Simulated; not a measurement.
# Ni2Y2Sn4, a composed functional +U: a self-consistent calculation at fixed positions

Program: an electronic-structure code (development build), plane waves with its own PAW datasets. The cell is a known structure type with other elements put in, then strained and with its atoms displaced. It was generated, and needn't be a real material.

## Input

Lengths are in Å, energies in eV and positions fractional. Keys for the starting density, mixing and convergence are left out.

```yaml
crystal:
  lattice:
    - [4.350696, 0.006886, 0.000278]
    - [2.167034, -5.253211, 0.002336]
    - [-0.000471, 0.003078, -7.366482]
  atoms:
    - { symbol: Ni, position: [0.829922, 0.389847, 0.739888] }
    - { symbol: Ni, position: [0.194933, 0.596035, 0.234365] }
    - { symbol: "Y", position: [0.027266, 0.891969, 0.703645] }
    - { symbol: "Y", position: [0.869302, 0.180279, 0.270119] }
    - { symbol: Sn, position: [0.358924, 0.307924, 0.956684] }
    - { symbol: Sn, position: [0.622748, 0.742781, 0.409228] }
    - { symbol: Sn, position: [0.651763, 0.688443, 0.057896] }
    - { symbol: Sn, position: [0.43063, 0.301832, 0.541992] }
kpoints:
  mp_grid: { grid: [5, 4, 3], shift: [0.5, 0.5, 0.5] }
magnetization:
  spin_polarized: false
scf:
  occupations: { method: fermi_dirac }
  lower_state_search: "off"
hamiltonian:
  pseudopotentials: { kind: paw }
  xc: { exchange: r2scan, correlation: pbesol }
  hubbard:
    projectors: all-electron-ortho-atomic
    sites: [{ species: "Y", l: d, u_eff: 4.95 }]
basis:
  ecutwfc: 500
```

## Result

- Free energy: -43617.0816 eV per cell, -5452.1352 eV per atom (its zero depends on the PAW datasets)
- Energy extrapolated to zero smearing: -43617.0196 eV per cell
- Valence electrons: 114
- k-points at the start of the run: 30
- Spin: not polarised

Electrons near each atom are the smooth valence density's integral over a sphere (radii in Å: Ni 1.38, Y 1.40, Sn 1.40). The spheres may overlap, only waves up to 11 Å⁻¹ are summed, and the values aren't ionic charges.

| Atom | Electrons |
|---|---|
| Ni 1 | 17.74 |
| Ni 2 | 17.90 |
| Y 3 | 8.71 |
| Y 4 | 8.86 |
| Sn 5 | 12.42 |
| Sn 6 | 12.60 |
| Sn 7 | 12.52 |
| Sn 8 | 12.60 |

Eigenvalues of the Hubbard occupation matrices (for one spin):

- Y 3 4d: 0.11 0.15 0.18 0.19 0.24
- Y 4 4d: 0.14 0.16 0.21 0.22 0.27

Long-wave Fourier components of the smooth valence density, as its integral over the cell times exp(-iG·r), in electrons:

| h k l | d, Å | Re | Im |
|---|---|---|---|
| 0 0 1 | 7.367 | -2.18 | -4.93 |
| 0 1 0 | 5.257 | -28.9 | -3.04 |
| 0 1 -1 | 4.281 | -28.5 | -1.43 |
| 0 1 1 | 4.277 | 16.3 | 4.34 |
| 1 0 0 | 4.025 | -4.75 | 6.15 |
| 1 1 0 | 4.016 | 0.93 | 3.72 |
| 0 0 2 | 3.683 | -13.1 | -4.21 |
| 1 0 1 | 3.532 | -11.3 | 1.50 |
| 1 0 -1 | 3.531 | 13.0 | -9.53 |
| 1 1 -1 | 3.526 | -17.9 | -2.94 |
| 1 1 1 | 3.525 | 7.82 | 0.98 |
| 0 1 -2 | 3.018 | 7.92 | -4.70 |
| 0 1 2 | 3.015 | 10.0 | 2.23 |
| 1 -1 0 | 2.733 | 3.60 | 2.75 |

This state isn't known to be the ground state.
